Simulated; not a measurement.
# O6Sr2CuTe, PBEsol: a self-consistent calculation at fixed positions

Program: an electronic-structure code (development build), plane waves with its own PAW datasets. The cell is a slab in vacuum. It was generated, and needn't be a real material.

## Input

Lengths are in Å, energies in eV and positions fractional. Keys for the starting density, mixing and convergence are left out.

```yaml
crystal:
  lattice:
    - [5.315531, 0.0, 0.0]
    - [-2.767869, 4.97715, 0.0]
    - [0.0, 0.0, 21.37719485]
  atoms:
    - { symbol: O, position: [0.23521, 0.258742, 0.41066751] }
    - { symbol: O, position: [0.476486, 0.570631, 0.51277053] }
    - { symbol: O, position: [0.952486, 0.514609, 0.496481] }
    - { symbol: O, position: [0.017678, 0.811567, 0.60238001] }
    - { symbol: O, position: [0.442086, 0.068322, 0.50236971] }
    - { symbol: O, position: [0.720857, 0.690986, 0.40579297] }
    - { symbol: Sr, position: [0.892742, 0.013096, 0.50741434] }
    - { symbol: Sr, position: [0.257988, 0.750619, 0.39761999] }
    - { symbol: Cu, position: [0.257173, 0.662109, 0.56202618] }
    - { symbol: Te, position: [0.606723, 0.397205, 0.45109605] }
kpoints:
  mp_grid: { grid: [4, 4, 1], shift: [0.5, 0.5, 0.0] }
magnetization:
  spin_polarized: false
scf:
  occupations: { method: fermi_dirac, width: 0.1195 }
  lower_state_search: "off"
hamiltonian:
  pseudopotentials: { kind: paw }
  xc: pbesol
efield:
  axis: 3
  dipole_correction: true
basis:
  ecutwfc: 420
```

## Result

- Free energy: -23836.1728 eV per cell, -2383.6173 eV per atom (its zero depends on the PAW datasets)
- Energy extrapolated to zero smearing: -23836.0302 eV per cell
- Valence electrons: 91
- k-points at the start of the run: 8
- Spin: not polarised

Electrons near each atom are the smooth valence density's integral over a sphere (radii in Å: O 0.95, Sr 1.40, Cu 1.40, Te 1.40). The spheres may overlap, only waves up to 11 Å⁻¹ are summed, and the values aren't ionic charges.

| Atom | Electrons |
|---|---|
| O 1 | 5.63 |
| O 2 | 5.74 |
| O 3 | 5.70 |
| O 4 | 5.33 |
| O 5 | 5.62 |
| O 6 | 5.81 |
| Sr 7 | 8.09 |
| Sr 8 | 8.00 |
| Cu 9 | 18.73 |
| Te 10 | 15.47 |

Long-wave Fourier components of the smooth valence density, as its integral over the cell times exp(-iG·r), in electrons:

| h k l | d, Å | Re | Im |
|---|---|---|---|
| 0 0 1 | 21.377 | -82.8 | -5.38 |
| 0 0 2 | 10.689 | 61.4 | 7.94 |
| 0 0 3 | 7.126 | -34.2 | -6.39 |
| 0 0 4 | 5.344 | 9.77 | 1.56 |
| 0 1 0 | 4.977 | -17.4 | 18.5 |
| 0 1 1 | 4.848 | 9.37 | -13.0 |
| 0 1 -1 | 4.848 | 23.0 | -17.6 |
| 1 -1 0 | 4.732 | -4.32 | -5.89 |
| 1 0 0 | 4.646 | -5.60 | -13.4 |
| 1 -1 1 | 4.620 | -0.02 | -1.69 |
| 1 -1 -1 | 4.620 | 8.52 | 11.5 |
| 1 0 1 | 4.540 | 10.9 | 16.9 |
| 1 0 -1 | 4.540 | 1.06 | 5.26 |
| 0 1 2 | 4.512 | 0.10 | 3.36 |

This state isn't known to be the ground state.
